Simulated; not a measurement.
# Ba2Te2, PBE: a self-consistent calculation at fixed positions

Program: an electronic-structure code (development build), plane waves with its own PAW datasets. The cell is strained, with displaced atoms. It was generated, and needn't be a real material.

## Input

Lengths are in Å, energies in eV and positions fractional. Keys for the starting density, mixing and convergence are left out.

```yaml
crystal:
  lattice:
    - [-3.281584, 0.031019, 3.367721]
    - [3.351069, -0.091904, 3.437207]
    - [-0.122923, 6.725588, -0.060885]
  atoms:
    - { symbol: Ba, position: [0.019153, 0.00718, 0.993694] }
    - { symbol: Ba, position: [0.511885, 0.549717, 0.508502] }
    - { symbol: Te, position: [0.029049, 0.987132, 0.494204] }
    - { symbol: Te, position: [0.526672, 0.479893, 0.065674] }
kpoints:
  mp_grid: { grid: [4, 4, 3], shift: [0.5, 0.0, 0.0] }
magnetization:
  spin_polarized: false
scf:
  occupations: { method: fermi_dirac }
  lower_state_search: "off"
hamiltonian:
  pseudopotentials: { kind: paw }
  xc: pbe
basis:
  ecutwfc: 420
```

## Result

- Free energy: -25865.2358 eV per cell, -6466.3090 eV per atom (its zero depends on the PAW datasets)
- Energy extrapolated to zero smearing: -25865.2358 eV per cell
- Valence electrons: 52
- k-points at the start of the run: 24
- Spin: not polarised

Electrons near each atom are the smooth valence density's integral over a sphere (radii in Å: Ba 1.40, Te 1.40). The spheres may overlap, only waves up to 11 Å⁻¹ are summed, and the values aren't ionic charges.

| Atom | Electrons |
|---|---|
| Ba 1 | 7.40 |
| Ba 2 | 7.45 |
| Te 3 | 14.28 |
| Te 4 | 14.29 |

Long-wave Fourier components of the smooth valence density, as its integral over the cell times exp(-iG·r), in electrons:

| h k l | d, Å | Re | Im |
|---|---|---|---|
| 0 0 1 | 6.721 | -1.22 | -5.58 |
| 0 1 0 | 4.796 | 0.33 | 1.05 |
| 1 0 0 | 4.700 | -0.08 | -0.46 |
| 0 1 -1 | 3.978 | -11.6 | -8.30 |
| 1 0 1 | 3.877 | -11.0 | 6.93 |
| 0 1 1 | 3.835 | -12.7 | 0.07 |
| 1 0 -1 | 3.827 | -12.3 | -1.19 |
| 1 1 0 | 3.401 | 29.1 | -3.77 |
| 0 0 2 | 3.361 | 25.7 | -7.05 |
| 1 -1 0 | 3.314 | 27.7 | -5.06 |
| 1 1 -1 | 3.057 | -0.45 | 5.18 |
| 1 -1 1 | 3.017 | -1.95 | -4.70 |
| 1 1 1 | 3.014 | -0.63 | -2.44 |
| 1 -1 -1 | 2.930 | 0.46 | 2.45 |

This state isn't known to be the ground state.
